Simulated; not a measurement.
# ErBi, PBE: a self-consistent calculation at fixed positions

Program: an electronic-structure code (development build), plane waves with its own PAW datasets. The cell is a known structure type with other elements put in, then strained and with its atoms displaced. It was generated, and needn't be a real material.

## Input

Lengths are in Å, energies in eV and positions fractional. Keys for the starting density, mixing and convergence are left out.

```yaml
crystal:
  lattice:
    - [3.791267, 0.09937, 0.105614]
    - [0.09937, 3.687236, -0.007096]
    - [0.105614, -0.007096, 3.800209]
  atoms:
    - { symbol: Er, position: [0.95606, 0.005165, 0.974223] }
    - { symbol: Bi, position: [0.415633, 0.494123, 0.507909] }
kpoints:
  mp_grid: { grid: [5, 5, 5], shift: [0.0, 0.0, 0.0] }
magnetization:
  spin_polarized: false
scf:
  occupations: { method: fermi_dirac }
  lower_state_search: "off"
hamiltonian:
  pseudopotentials: { kind: paw }
  xc: pbe
basis:
  ecutwfc: 420
```

## Result

- Free energy: -24483.9003 eV per cell, -12241.9502 eV per atom (its zero depends on the PAW datasets)
- Energy extrapolated to zero smearing: -24483.6353 eV per cell
- Valence electrons: 37
- k-points at the start of the run: 63
- Spin: not polarised

Electrons near each atom are the smooth valence density's integral over a sphere (radii in Å: Er 1.40, Bi 1.40). The spheres may overlap, only waves up to 11 Å⁻¹ are summed, and the values aren't ionic charges.

| Atom | Electrons |
|---|---|
| Er 1 | 20.07 |
| Bi 2 | 13.04 |

Long-wave Fourier components of the smooth valence density, as its integral over the cell times exp(-iG·r), in electrons:

| h k l | d, Å | Re | Im |
|---|---|---|---|
| 0 0 1 | 3.796 | 6.50 | 3.19 |
| 1 0 0 | 3.783 | 7.44 | -0.49 |
| 0 1 0 | 3.683 | 6.69 | -0.89 |
| 1 0 1 | 2.757 | 18.8 | 9.16 |
| 1 1 0 | 2.712 | 19.1 | 7.05 |
| 0 1 -1 | 2.651 | 19.9 | -2.00 |
| 0 1 1 | 2.635 | 19.9 | 1.63 |
| 1 0 -1 | 2.608 | 18.6 | 5.12 |
| 1 -1 0 | 2.571 | 18.2 | 7.04 |
| 1 1 1 | 2.245 | 6.11 | 1.98 |
| 1 -1 1 | 2.172 | 5.57 | 2.98 |
| 1 1 -1 | 2.171 | 7.21 | -1.94 |
| 1 -1 -1 | 2.088 | 6.80 | -0.79 |
| 0 0 2 | 1.898 | 13.0 | 2.70 |

This state isn't known to be the ground state.
